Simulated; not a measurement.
# SmSn3, a composed functional: a self-consistent calculation at fixed positions

Program: an electronic-structure code (development build), plane waves with its own PAW datasets. The cell is strained, with displaced atoms. It was generated, and needn't be a real material.

## Input

Lengths are in Å, energies in eV and positions fractional. Keys for the starting density, mixing and convergence are left out.

```yaml
crystal:
  lattice:
    - [4.732696, -0.041823, 0.000902]
    - [-0.041823, 4.760686, 0.000287]
    - [0.000902, 0.000287, 4.614433]
  atoms:
    - { symbol: Sm, position: [0.02085, 0.931515, 0.973741] }
    - { symbol: Sn, position: [0.963132, 0.513625, 0.454425] }
    - { symbol: Sn, position: [0.619536, 0.981817, 0.569443] }
    - { symbol: Sn, position: [0.510494, 0.526776, 0.057215] }
kpoints:
  mp_grid: { grid: [4, 4, 4], shift: [0.0, 0.0, 0.5] }
magnetization:
  spin_polarized: false
scf:
  occupations: { method: fermi_dirac }
  lower_state_search: "off"
hamiltonian:
  pseudopotentials: { kind: paw }
  xc: { exchange: rpbe, correlation: none }
basis:
  ecutwfc: 420
```

## Result

- Free energy: -26032.0681 eV per cell, -6508.0170 eV per atom (its zero depends on the PAW datasets)
- Energy extrapolated to zero smearing: -26031.8430 eV per cell
- Valence electrons: 58
- k-points at the start of the run: 32
- Spin: not polarised

Electrons near each atom are the smooth valence density's integral over a sphere (radii in Å: Sm 1.40, Sn 1.40). The spheres may overlap, only waves up to 11 Å⁻¹ are summed, and the values aren't ionic charges.

| Atom | Electrons |
|---|---|
| Sm 1 | 13.90 |
| Sn 2 | 12.40 |
| Sn 3 | 12.42 |
| Sn 4 | 12.32 |

Long-wave Fourier components of the smooth valence density, as its integral over the cell times exp(-iG·r), in electrons:

| h k l | d, Å | Re | Im |
|---|---|---|---|
| 0 1 0 | 4.760 | 0.14 | 9.11 |
| 1 0 0 | 4.732 | 3.69 | 9.11 |
| 0 0 1 | 4.614 | 1.68 | -0.29 |
| 1 -1 0 | 3.386 | 2.69 | -0.18 |
| 1 1 0 | 3.327 | 1.71 | 4.86 |
| 0 1 1 | 3.313 | 0.42 | 14.4 |
| 0 1 -1 | 3.313 | 1.10 | -7.01 |
| 1 0 1 | 3.304 | -3.05 | -8.50 |
| 1 0 -1 | 3.303 | 0.16 | -7.55 |
| 1 -1 1 | 2.730 | 22.5 | -7.82 |
| 1 -1 -1 | 2.730 | 26.9 | -4.80 |
| 1 1 1 | 2.699 | 23.2 | -4.01 |
| 1 1 -1 | 2.698 | 29.6 | -0.51 |
| 0 2 0 | 2.380 | 23.1 | 3.31 |

This state isn't known to be the ground state.
